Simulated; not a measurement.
# IrRb2F6, PBE: a self-consistent calculation at fixed positions

Program: an electronic-structure code (development build), plane waves with its own PAW datasets. The cell is a known structure type with other elements put in, at an estimated volume. It was generated, and needn't be a real material.

## Input

Lengths are in Å, energies in eV and positions fractional. Keys for the starting density, mixing and convergence are left out.

```yaml
crystal:
  lattice:
    - [0.0, 4.28353558, 4.28353558]
    - [4.28353558, 0.0, 4.28353558]
    - [4.28353558, 4.28353558, 0.0]
  atoms:
    - { symbol: Ir, position: [0.0, 0.0, 0.0], spin: 1.0 }
    - { symbol: Rb, position: [0.25, 0.25, 0.25] }
    - { symbol: Rb, position: [0.75, 0.75, 0.75] }
    - { symbol: F, position: [0.777045022, 0.222954978, 0.222954978] }
    - { symbol: F, position: [0.222954978, 0.777045022, 0.777045022] }
    - { symbol: F, position: [0.222954978, 0.777045022, 0.222954978] }
    - { symbol: F, position: [0.777045022, 0.222954978, 0.777045022] }
    - { symbol: F, position: [0.222954978, 0.222954978, 0.777045022] }
    - { symbol: F, position: [0.777045022, 0.777045022, 0.222954978] }
kpoints:
  mp_grid: { grid: [4, 4, 4], shift: [0.0, 0.0, 0.0] }
magnetization:
  spin_polarized: true
scf:
  occupations: { method: fermi_dirac, width: 0.033 }
hamiltonian:
  pseudopotentials: { kind: paw }
  xc: pbe
basis:
  ecutwfc: 420
```

## Result

- Free energy: -23323.0373 eV per cell, -2591.4486 eV per atom (its zero depends on the PAW datasets)
- Energy extrapolated to zero smearing: -23323.0127 eV per cell
- Valence electrons: 77
- k-points at the start of the run: 8
- Spin: collinear
- Total spin moment of the cell: about 1.0 μB

Electrons near each atom are the smooth valence density's integral over a sphere (radii in Å: Ir 1.40, Rb 1.40, F 0.96). The spheres may overlap, only waves up to 11 Å⁻¹ are summed, and the values aren't ionic charges. The spin moments are the program's own, from other spheres that don't overlap.

| Atom | Electrons | Spin moment, μB |
|---|---|---|
| Ir 1 | 16.91 | 0.47 |
| Rb 2 | 7.45 | 0.00 |
| Rb 3 | 7.45 | 0.00 |
| F 4 | 6.73 | 0.04 |
| F 5 | 6.73 | 0.04 |
| F 6 | 6.73 | 0.04 |
| F 7 | 6.73 | 0.04 |
| F 8 | 6.73 | 0.04 |
| F 9 | 6.73 | 0.04 |

Long-wave Fourier components of the smooth valence density, as the integral over the cell of the density times exp(-iG·r), in electrons:

| h k l | d, Å | Re | Im |
|---|---|---|---|
| 0 0 1 | 4.946 | 19.9 | 0.00 |
| 0 1 0 | 4.946 | 19.9 | 0.00 |
| 1 0 0 | 4.946 | 19.9 | 0.00 |
| 1 1 1 | 4.946 | 19.9 | 0.00 |
| 0 1 1 | 4.284 | 14.0 | 0.00 |
| 1 0 1 | 4.284 | 14.0 | 0.00 |
| 1 1 0 | 4.284 | 14.0 | 0.00 |
| 0 1 -1 | 3.029 | 8.53 | 0.00 |
| 1 0 -1 | 3.029 | 8.53 | 0.00 |
| 1 1 2 | 3.029 | 8.53 | 0.00 |
| 1 -1 0 | 3.029 | 8.53 | 0.00 |
| 1 2 1 | 3.029 | 8.53 | 0.00 |
| 2 1 1 | 3.029 | 8.53 | 0.00 |
| 0 1 2 | 2.583 | 6.84 | 0.00 |

This state isn't known to be the ground state.
